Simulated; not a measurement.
# Na20Mg10Sn10, a composed functional: a self-consistent calculation at fixed positions

Program: an electronic-structure code (development build), plane waves with its own PAW datasets. The cell is a slab in vacuum. It was generated, and needn't be a real material.

## Input

Lengths are in Å, energies in eV and positions fractional. Keys for the starting density, mixing and convergence are left out.

```yaml
crystal:
  lattice:
    - [5.04364, 0.0, 0.0]
    - [-2.409406, 11.161729, 0.0]
    - [0.0, 0.0, 36.85451513]
  atoms:
    - { symbol: Na, position: [0.291181, 0.445584, 0.2306366] }
    - { symbol: Na, position: [0.87093, 0.576043, 0.34634938] }
    - { symbol: Na, position: [0.492722, 0.781124, 0.45414699] }
    - { symbol: Na, position: [0.010572, 0.963745, 0.56597503] }
    - { symbol: Na, position: [0.653031, 0.117435, 0.67140664] }
    - { symbol: Na, position: [0.589364, 0.971294, 0.2575099] }
    - { symbol: Na, position: [0.173836, 0.135061, 0.35834136] }
    - { symbol: Na, position: [0.741998, 0.306229, 0.47412006] }
    - { symbol: Na, position: [0.363398, 0.455833, 0.58804145] }
    - { symbol: Na, position: [0.87694, 0.628471, 0.69909221] }
    - { symbol: Na, position: [0.141918, 0.151185, 0.28035848] }
    - { symbol: Na, position: [0.823603, 0.317156, 0.37859685] }
    - { symbol: Na, position: [0.311076, 0.515217, 0.50246815] }
    - { symbol: Na, position: [0.923825, 0.654398, 0.605642] }
    - { symbol: Na, position: [0.495041, 0.844916, 0.71107361] }
    - { symbol: Na, position: [0.478085, 0.675334, 0.28920881] }
    - { symbol: Na, position: [0.002838, 0.846853, 0.39911198] }
    - { symbol: Na, position: [0.629653, 0.035157, 0.50655229] }
    - { symbol: Na, position: [0.199945, 0.206963, 0.62445527] }
    - { symbol: Na, position: [0.852211, 0.358954, 0.7341924] }
    - { symbol: Mg, position: [0.966736, 0.759492, 0.23118435] }
    - { symbol: Mg, position: [0.599038, 0.953578, 0.34301728] }
    - { symbol: Mg, position: [0.121642, 0.09023, 0.46065085] }
    - { symbol: Mg, position: [0.770252, 0.299201, 0.57297537] }
    - { symbol: Mg, position: [0.367504, 0.448379, 0.68283296] }
    - { symbol: Mg, position: [0.776233, 0.327842, 0.29306913] }
    - { symbol: Mg, position: [0.429947, 0.521015, 0.40836112] }
    - { symbol: Mg, position: [0.931028, 0.672837, 0.51197448] }
    - { symbol: Mg, position: [0.549618, 0.869634, 0.62350301] }
    - { symbol: Mg, position: [0.181364, 0.074215, 0.7368799] }
    - { symbol: Sn, position: [0.10476, 0.887783, 0.30879691] }
    - { symbol: Sn, position: [0.599247, 0.05294, 0.4255881] }
    - { symbol: Sn, position: [0.230799, 0.25402, 0.52881567] }
    - { symbol: Sn, position: [0.802812, 0.38306, 0.64488738] }
    - { symbol: Sn, position: [0.42862, 0.560791, 0.7510751] }
    - { symbol: Sn, position: [0.275308, 0.396829, 0.33055974] }
    - { symbol: Sn, position: [0.891178, 0.57076, 0.43737742] }
    - { symbol: Sn, position: [0.499259, 0.750565, 0.55177494] }
    - { symbol: Sn, position: [0.058851, 0.931301, 0.65803917] }
    - { symbol: Sn, position: [0.672222, 0.077786, 0.7693634] }
kpoints:
  mp_grid: { grid: [4, 2, 1], shift: [0.5, 0.0, 0.0] }
magnetization:
  spin_polarized: false
scf:
  occupations: { method: methfessel_paxton, width: 0.0333 }
  lower_state_search: "off"
hamiltonian:
  pseudopotentials: { kind: paw }
  xc: { exchange: r2scan, correlation: pbe }
efield:
  axis: 3
  dipole_correction: true
basis:
  ecutwfc: 500
```

## Result

- Free energy: -109420.7213 eV per cell, -2735.5180 eV per atom (its zero depends on the PAW datasets)
- Energy extrapolated to zero smearing: -109420.7221 eV per cell
- Valence electrons: 420
- k-points at the start of the run: 4
- Spin: not polarised

Electrons near each atom are the smooth valence density's integral over a sphere (radii in Å: Na 1.40, Mg 1.40, Sn 1.40). The spheres may overlap, only waves up to 11 Å⁻¹ are summed, and the values aren't ionic charges.

| Atom | Electrons |
|---|---|
| Na 1 | 8.11 |
| Na 2 | 8.24 |
| Na 3 | 8.22 |
| Na 4 | 8.22 |
| Na 5 | 8.27 |
| Na 6 | 8.22 |
| Na 7 | 8.26 |
| Na 8 | 8.24 |
| Na 9 | 8.28 |
| Na 10 | 8.26 |
| Na 11 | 8.27 |
| Na 12 | 8.28 |
| Na 13 | 8.28 |
| Na 14 | 8.21 |
| Na 15 | 8.21 |
| Na 16 | 8.19 |
| Na 17 | 8.21 |
| Na 18 | 8.26 |
| Na 19 | 8.26 |
| Na 20 | 8.21 |
| Mg 21 | 8.64 |
| Mg 22 | 8.79 |
| Mg 23 | 8.81 |
| Mg 24 | 8.81 |
| Mg 25 | 8.87 |
| Mg 26 | 8.78 |
| Mg 27 | 8.88 |
| Mg 28 | 8.78 |
| Mg 29 | 8.82 |
| Mg 30 | 8.82 |
| Sn 31 | 12.27 |
| Sn 32 | 12.26 |
| Sn 33 | 12.24 |
| Sn 34 | 12.32 |
| Sn 35 | 12.11 |
| Sn 36 | 12.29 |
| Sn 37 | 12.34 |
| Sn 38 | 12.23 |
| Sn 39 | 12.23 |
| Sn 40 | 12.15 |

Long-wave Fourier components of the smooth valence density, as its integral over the cell times exp(-iG·r), in electrons:

| h k l | d, Å | Re | Im |
|---|---|---|---|
| 0 0 1 | 36.855 | -237 | 5.61 |
| 0 0 2 | 18.427 | -39.5 | 0.23 |
| 0 0 3 | 12.285 | 68.9 | -4.07 |
| 0 1 0 | 11.162 | 0.62 | -9.18 |
| 0 1 1 | 10.683 | 13.4 | 5.60 |
| 0 1 -1 | 10.683 | -6.36 | 6.07 |
| 0 1 2 | 9.547 | -3.98 | 8.26 |
| 0 1 -2 | 9.547 | -11.1 | -4.14 |
| 0 0 4 | 9.214 | 33.3 | -3.06 |
| 0 1 3 | 8.261 | -4.29 | -9.27 |
| 0 1 -3 | 8.261 | 10.7 | -6.36 |
| 0 0 5 | 7.371 | -32.3 | 3.49 |
| 0 1 4 | 7.106 | -7.94 | 0.25 |
| 0 1 -4 | 7.106 | 12.7 | 10.3 |

This state isn't known to be the ground state.
